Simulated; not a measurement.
# Sb4H12, r2SCAN: a self-consistent calculation at fixed positions

Program: an electronic-structure code (development build), plane waves with its own PAW datasets. The cell is a known structure type with other elements put in, at an estimated volume. It was generated, and needn't be a real material.

## Input

Lengths are in Å, energies in eV and positions fractional. Keys for the starting density, mixing and convergence are left out.

```yaml
crystal:
  lattice:
    - [6.806099, 0.0, 0.0]
    - [0.0, 6.806099, 0.0]
    - [0.0, 0.0, 6.806099]
  atoms:
    - { symbol: Sb, position: [0.25, 0.25, 0.25] }
    - { symbol: Sb, position: [0.25, 0.75, 0.75] }
    - { symbol: Sb, position: [0.75, 0.75, 0.25] }
    - { symbol: Sb, position: [0.75, 0.25, 0.75] }
    - { symbol: H, position: [0.184, 0.5, 0.0] }
    - { symbol: H, position: [0.0, 0.684, 0.5] }
    - { symbol: H, position: [0.816, 0.5, 0.0] }
    - { symbol: H, position: [0.0, 0.316, 0.5] }
    - { symbol: H, position: [0.0, 0.184, 0.5] }
    - { symbol: H, position: [0.5, 0.0, 0.684] }
    - { symbol: H, position: [0.0, 0.816, 0.5] }
    - { symbol: H, position: [0.5, 0.0, 0.316] }
    - { symbol: H, position: [0.316, 0.5, 0.0] }
    - { symbol: H, position: [0.5, 0.0, 0.184] }
    - { symbol: H, position: [0.684, 0.5, 0.0] }
    - { symbol: H, position: [0.5, 0.0, 0.816] }
kpoints:
  mp_grid: { grid: [3, 3, 3], shift: [0.0, 0.0, 0.0] }
magnetization:
  spin_polarized: false
scf:
  occupations: { method: fermi_dirac }
  lower_state_search: "off"
hamiltonian:
  pseudopotentials: { kind: paw }
  xc: r2scan
basis:
  ecutwfc: 500
```

## Result

- Free energy: -26173.3378 eV per cell, -1635.8336 eV per atom (its zero depends on the PAW datasets)
- Energy extrapolated to zero smearing: -26173.1767 eV per cell
- Valence electrons: 72
- k-points at the start of the run: 4
- Spin: not polarised

Electrons near each atom are the smooth valence density's integral over a sphere (radii in Å: Sb 1.40, H 0.66). The spheres may overlap, only waves up to 11 Å⁻¹ are summed, and the values aren't ionic charges.

| Atom | Electrons |
|---|---|
| Sb 1 | 12.83 |
| Sb 2 | 12.83 |
| Sb 3 | 12.83 |
| Sb 4 | 12.83 |
| H 5 | 0.65 |
| H 6 | 0.65 |
| H 7 | 0.65 |
| H 8 | 0.65 |
| H 9 | 0.65 |
| H 10 | 0.65 |
| H 11 | 0.65 |
| H 12 | 0.65 |
| H 13 | 0.65 |
| H 14 | 0.65 |
| H 15 | 0.65 |
| H 16 | 0.65 |

Long-wave Fourier components of the smooth valence density, as its integral over the cell times exp(-iG·r), in electrons:

| h k l | d, Å | Re | Im |
|---|---|---|---|
| 0 1 1 | 4.813 | -2.98 | 0.00 |
| 0 1 -1 | 4.813 | -2.98 | 0.00 |
| 1 0 1 | 4.813 | -2.98 | 0.00 |
| 1 0 -1 | 4.813 | -2.98 | 0.00 |
| 1 1 0 | 4.813 | -2.98 | 0.00 |
| 1 -1 0 | 4.813 | -2.98 | 0.00 |
| 1 1 1 | 3.929 | 0.00 | 42.5 |
| 1 1 -1 | 3.929 | 0.00 | -42.5 |
| 1 -1 1 | 3.929 | 0.00 | -42.5 |
| 1 -1 -1 | 3.929 | 0.00 | 42.5 |
| 0 0 2 | 3.403 | -35.3 | 0.00 |
| 0 2 0 | 3.403 | -35.3 | 0.00 |
| 2 0 0 | 3.403 | -35.3 | 0.00 |
| 0 1 2 | 3.044 | -4.32 | 0.00 |

This state isn't known to be the ground state.
